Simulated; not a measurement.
# Rh6As4Yb, r2SCAN: a self-consistent calculation at fixed positions

Program: an electronic-structure code (development build), plane waves with its own PAW datasets. The cell is strained, with displaced atoms. It was generated, and needn't be a real material.

## Input

Lengths are in Å, energies in eV and positions fractional. Keys for the starting density, mixing and convergence are left out.

```yaml
crystal:
  lattice:
    - [7.139755, 0.118934, 0.097521]
    - [-3.466878, 5.903031, -0.051237]
    - [0.050804, -0.00149, 3.703899]
  atoms:
    - { symbol: Rh, position: [0.217355, 0.800126, 0.509129] }
    - { symbol: Rh, position: [0.553562, 0.766343, 0.531727] }
    - { symbol: Rh, position: [0.170531, 0.383509, 0.527339] }
    - { symbol: As, position: [0.796954, 0.205242, 0.513559] }
    - { symbol: As, position: [0.363238, 0.191743, 0.563126] }
    - { symbol: As, position: [0.860784, 0.628439, 0.545153] }
    - { symbol: As, position: [0.325763, 0.655585, 0.064362] }
    - { symbol: Yb, position: [0.989592, 0.021635, 0.97536] }
    - { symbol: Rh, position: [0.535256, 0.447806, 0.934196] }
    - { symbol: Rh, position: [0.926506, 0.442733, 0.991149] }
    - { symbol: Rh, position: [0.507485, 0.034239, 0.917601] }
kpoints:
  mp_grid: { grid: [3, 3, 5], shift: [0.5, 0.0, 0.0] }
magnetization:
  spin_polarized: false
scf:
  occupations: { method: fermi_dirac }
  lower_state_search: standard
hamiltonian:
  pseudopotentials: { kind: paw }
  xc: r2scan
basis:
  ecutwfc: 500
```

## Result

- Free energy: -71757.6519 eV per cell, -6523.4229 eV per atom (its zero depends on the PAW datasets)
- Energy extrapolated to zero smearing: -71757.5358 eV per cell
- Valence electrons: 186
- k-points at the start of the run: 23
- Spin: not polarised

Electrons near each atom are the smooth valence density's integral over a sphere (radii in Å: Rh 1.40, As 1.40, Yb 1.40). The spheres may overlap, only waves up to 11 Å⁻¹ are summed, and the values aren't ionic charges.

| Atom | Electrons |
|---|---|
| Rh 1 | 17.13 |
| Rh 2 | 16.83 |
| Rh 3 | 16.95 |
| As 4 | 14.92 |
| As 5 | 15.19 |
| As 6 | 14.78 |
| As 7 | 15.34 |
| Yb 8 | 22.21 |
| Rh 9 | 16.78 |
| Rh 10 | 16.95 |
| Rh 11 | 16.96 |

Long-wave Fourier components of the smooth valence density, as its integral over the cell times exp(-iG·r), in electrons:

| h k l | d, Å | Re | Im |
|---|---|---|---|
| 1 0 0 | 6.215 | -1.22 | -9.87 |
| 1 -1 0 | 6.032 | -11.8 | 8.13 |
| 0 1 0 | 5.960 | -5.54 | -1.66 |
| 0 0 1 | 3.703 | -6.41 | 24.2 |
| 2 -1 0 | 3.567 | 8.57 | -0.31 |
| 1 1 0 | 3.522 | 6.07 | -9.88 |
| 1 -2 0 | 3.422 | 7.42 | 7.12 |
| 1 0 1 | 3.214 | -1.62 | 0.61 |
| 1 -1 1 | 3.190 | 16.1 | 4.55 |
| 1 0 -1 | 3.149 | 6.03 | 13.5 |
| 0 1 -1 | 3.147 | -2.86 | -10.3 |
| 0 1 1 | 3.143 | 12.3 | -2.10 |
| 1 -1 -1 | 3.123 | -1.22 | -3.75 |
| 2 0 0 | 3.108 | 19.1 | 18.9 |

This state isn't known to be the ground state.
